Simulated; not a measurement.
# Se8Sb2K6, r2SCAN: a self-consistent calculation at fixed positions

Program: an electronic-structure code (development build), plane waves with its own PAW datasets. The cell matches entry 7222866 of the Crystallography Open Database, at 1.014 times its volume per atom.

## Input

Lengths are in Å, energies in eV and positions fractional. Keys for the starting density, mixing and convergence are left out.

```yaml
crystal:
  lattice:
    - [5.71443038, 3.29922826, 4.55345907]
    - [-5.71443038, 3.29922826, 4.55345907]
    - [0.0, -6.59845653, 4.55345907]
  atoms:
    - { symbol: Se, position: [0.8181, 0.8181, 0.8181] }
    - { symbol: Se, position: [0.3181, 0.3181, 0.3181] }
    - { symbol: Sb, position: [0.0, 0.0, 0.0] }
    - { symbol: Sb, position: [0.5, 0.5, 0.5] }
    - { symbol: K, position: [0.4689, 0.5214, 0.9992] }
    - { symbol: K, position: [0.9992, 0.4689, 0.5214] }
    - { symbol: K, position: [0.5214, 0.9992, 0.4689] }
    - { symbol: K, position: [0.4992, 0.0214, 0.9689] }
    - { symbol: K, position: [0.0214, 0.9689, 0.4992] }
    - { symbol: K, position: [0.9689, 0.4992, 0.0214] }
    - { symbol: Se, position: [0.1932, 0.8238, 0.1639] }
    - { symbol: Se, position: [0.1639, 0.1932, 0.8238] }
    - { symbol: Se, position: [0.8238, 0.1639, 0.1932] }
    - { symbol: Se, position: [0.6639, 0.3238, 0.6932] }
    - { symbol: Se, position: [0.3238, 0.6932, 0.6639] }
    - { symbol: Se, position: [0.6932, 0.6639, 0.3238] }
kpoints:
  mp_grid: { grid: [3, 3, 3], shift: [0.0, 0.0, 0.0] }
magnetization:
  spin_polarized: false
scf:
  occupations: { method: cold, width: 0.0583 }
  lower_state_search: "off"
hamiltonian:
  pseudopotentials: { kind: paw }
  xc: r2scan
basis:
  ecutwfc: 500
```

## Result

- Free energy: -66094.6475 eV per cell, -4130.9155 eV per atom (its zero depends on the PAW datasets)
- Energy extrapolated to zero smearing: -66094.6475 eV per cell
- Valence electrons: 212
- k-points at the start of the run: 6
- Spin: not polarised

Electrons near each atom are the smooth valence density's integral over a sphere (radii in Å: Se 1.40, Sb 1.40, K 1.40). The spheres may overlap, only waves up to 11 Å⁻¹ are summed, and the values aren't ionic charges.

| Atom | Electrons |
|---|---|
| Se 1 | 15.04 |
| Se 2 | 15.04 |
| Sb 3 | 13.18 |
| Sb 4 | 13.18 |
| K 5 | 7.84 |
| K 6 | 7.84 |
| K 7 | 7.84 |
| K 8 | 7.84 |
| K 9 | 7.84 |
| K 10 | 7.84 |
| Se 11 | 15.04 |
| Se 12 | 15.04 |
| Se 13 | 15.04 |
| Se 14 | 15.04 |
| Se 15 | 15.04 |
| Se 16 | 15.04 |

Long-wave Fourier components of the smooth valence density, as the integral over the cell of the density times exp(-iG·r), in electrons:

| h k l | d, Å | Re | Im |
|---|---|---|---|
| 0 1 -1 | 5.714 | 31.8 | 0.00 |
| 1 0 -1 | 5.714 | 31.8 | 0.00 |
| 1 -1 0 | 5.714 | 31.8 | 0.00 |
| 0 1 1 | 5.622 | 30.9 | -1.73 |
| 1 0 1 | 5.622 | 30.9 | -1.73 |
| 1 1 0 | 5.622 | 30.9 | -1.73 |
| 0 2 0 | 4.008 | -6.16 | 2.03 |
| 2 0 0 | 4.008 | -6.16 | 2.03 |
| 0 0 2 | 4.008 | -6.16 | 2.03 |
| 0 2 -1 | 3.608 | 6.82 | 2.08 |
| 1 0 -2 | 3.608 | 6.82 | -2.08 |
| 1 -2 0 | 3.608 | -6.82 | 2.08 |
| 2 0 -1 | 3.608 | -6.82 | -2.08 |
| 2 -1 0 | 3.608 | 6.82 | 2.08 |

This state isn't known to be the ground state.
